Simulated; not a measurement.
# Se2O6MnW, r2SCAN: a self-consistent calculation at fixed positions

Program: an electronic-structure code (development build), plane waves with its own PAW datasets. The cell is a known structure type with other elements put in, then strained and with its atoms displaced. It was generated, and needn't be a real material.

## Input

Lengths are in Å, energies in eV and positions fractional. Keys for the starting density, mixing and convergence are left out.

```yaml
crystal:
  lattice:
    - [0.130776, 3.913781, 3.994604]
    - [3.929379, -0.009279, 4.134659]
    - [3.861177, 3.985634, 0.058923]
  atoms:
    - { symbol: Se, position: [0.256532, 0.259231, 0.273881] }
    - { symbol: Se, position: [0.75874, 0.742966, 0.75062] }
    - { symbol: O, position: [0.752888, 0.22034, 0.251983] }
    - { symbol: O, position: [0.290182, 0.683868, 0.255244] }
    - { symbol: O, position: [0.236562, 0.7459, 0.772307] }
    - { symbol: O, position: [0.799302, 0.218777, 0.750998] }
    - { symbol: O, position: [0.250414, 0.205151, 0.741621] }
    - { symbol: O, position: [0.760079, 0.768323, 0.266226] }
    - { symbol: Mn, position: [0.036214, 0.985627, 0.991612] }
    - { symbol: W, position: [0.477126, 0.53768, 0.494988] }
kpoints:
  mp_grid: { grid: [4, 4, 4], shift: [0.5, 0.5, 0.0] }
magnetization:
  spin_polarized: false
scf:
  occupations: { method: fermi_dirac, width: 0.0259 }
  lower_state_search: "off"
hamiltonian:
  pseudopotentials: { kind: paw }
  xc: r2scan
basis:
  ecutwfc: 500
```

## Result

- Free energy: -28658.3426 eV per cell, -2865.8343 eV per atom (its zero depends on the PAW datasets)
- Energy extrapolated to zero smearing: -28658.3334 eV per cell
- Valence electrons: 97
- k-points at the start of the run: 32
- Spin: not polarised

Electrons near each atom are the smooth valence density's integral over a sphere (radii in Å: Se 1.40, O 0.95, Mn 1.40, W 1.40). The spheres may overlap, only waves up to 11 Å⁻¹ are summed, and the values aren't ionic charges.

| Atom | Electrons |
|---|---|
| Se 1 | 14.50 |
| Se 2 | 14.50 |
| O 3 | 5.58 |
| O 4 | 5.82 |
| O 5 | 5.79 |
| O 6 | 5.54 |
| O 7 | 5.61 |
| O 8 | 5.57 |
| Mn 9 | 16.11 |
| W 10 | 12.93 |

Long-wave Fourier components of the smooth valence density, as its integral over the cell times exp(-iG·r), in electrons:

| h k l | d, Å | Re | Im |
|---|---|---|---|
| 0 1 0 | 4.627 | 3.13 | 3.37 |
| 1 1 1 | 4.617 | 10.9 | -0.68 |
| 0 0 1 | 4.522 | 0.24 | 0.48 |
| 1 0 0 | 4.414 | 3.61 | -4.14 |
| 1 1 0 | 4.031 | 6.11 | 0.02 |
| 1 0 1 | 3.953 | 6.29 | 4.69 |
| 0 1 1 | 3.826 | 5.03 | 4.89 |
| 0 1 -1 | 2.852 | 29.1 | -2.16 |
| 1 2 1 | 2.848 | 28.6 | -4.49 |
| 2 1 1 | 2.793 | 28.3 | -2.94 |
| 1 1 2 | 2.773 | 27.0 | -4.33 |
| 1 -1 0 | 2.726 | 28.1 | 2.84 |
| 1 0 -1 | 2.707 | 27.1 | -4.32 |
| 1 2 0 | 2.460 | 1.39 | 0.48 |

This state isn't known to be the ground state.
